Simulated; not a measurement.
# Rb2Br6Mn2, PBE: a self-consistent calculation at fixed positions

Program: an electronic-structure code (development build), plane waves with its own PAW datasets. The cell is strained, with displaced atoms. It was generated, and needn't be a real material.

## Input

Lengths are in Å, energies in eV and positions fractional. Keys for the starting density, mixing and convergence are left out.

```yaml
crystal:
  lattice:
    - [3.695667, 6.392518, 0.016871]
    - [-3.767755, 6.434137, -0.071647]
    - [0.077617, -0.02773, 6.481617]
  atoms:
    - { symbol: Rb, position: [0.359722, 0.329807, 0.7325] }
    - { symbol: Rb, position: [0.706362, 0.639405, 0.257515] }
    - { symbol: Br, position: [0.17486, 0.132524, 0.230854] }
    - { symbol: Br, position: [0.862045, 0.342544, 0.733975] }
    - { symbol: Br, position: [0.678673, 0.134321, 0.236367] }
    - { symbol: Br, position: [0.859659, 0.825846, 0.736023] }
    - { symbol: Br, position: [0.126714, 0.716811, 0.248438] }
    - { symbol: Br, position: [0.340026, 0.813519, 0.747349] }
    - { symbol: Mn, position: [0.005959, 0.010053, 0.011873] }
    - { symbol: Mn, position: [0.97601, 0.02609, 0.508819] }
kpoints:
  mp_grid: { grid: [3, 3, 3], shift: [0.0, 0.0, 0.0] }
magnetization:
  spin_polarized: false
scf:
  occupations: { method: fermi_dirac }
  lower_state_search: "off"
hamiltonian:
  pseudopotentials: { kind: paw }
  xc: pbe
basis:
  ecutwfc: 420
```

## Result

- Free energy: -31038.4546 eV per cell, -3103.8455 eV per atom (its zero depends on the PAW datasets)
- Energy extrapolated to zero smearing: -31038.2592 eV per cell
- Valence electrons: 90
- k-points at the start of the run: 14
- Spin: not polarised

Electrons near each atom are the smooth valence density's integral over a sphere (radii in Å: Rb 1.40, Br 1.40, Mn 1.40). The spheres may overlap, only waves up to 11 Å⁻¹ are summed, and the values aren't ionic charges.

| Atom | Electrons |
|---|---|
| Rb 1 | 7.43 |
| Rb 2 | 7.44 |
| Br 3 | 6.15 |
| Br 4 | 6.08 |
| Br 5 | 6.09 |
| Br 6 | 6.08 |
| Br 7 | 6.12 |
| Br 8 | 6.04 |
| Mn 9 | 14.29 |
| Mn 10 | 14.18 |

Long-wave Fourier components of the smooth valence density, as its integral over the cell times exp(-iG·r), in electrons:

| h k l | d, Å | Re | Im |
|---|---|---|---|
| 0 1 0 | 6.481 | 27.3 | -1.09 |
| 0 0 1 | 6.480 | -1.10 | -0.22 |
| 1 0 0 | 6.419 | 29.0 | 2.85 |
| 1 1 0 | 6.413 | 26.5 | -1.07 |
| 0 1 -1 | 4.640 | -1.60 | 4.12 |
| 1 0 1 | 4.598 | 3.98 | -5.34 |
| 1 1 -1 | 4.577 | 2.93 | -1.79 |
| 1 1 1 | 4.539 | -2.33 | -1.11 |
| 0 1 1 | 4.526 | 4.25 | -2.29 |
| 1 0 -1 | 4.524 | -3.57 | -0.55 |
| 1 -1 0 | 3.731 | 25.1 | -0.93 |
| 1 2 0 | 3.727 | 25.6 | -0.56 |
| 2 1 0 | 3.692 | 24.5 | -3.82 |
| 1 -1 1 | 3.267 | -3.19 | -3.45 |

This state isn't known to be the ground state.
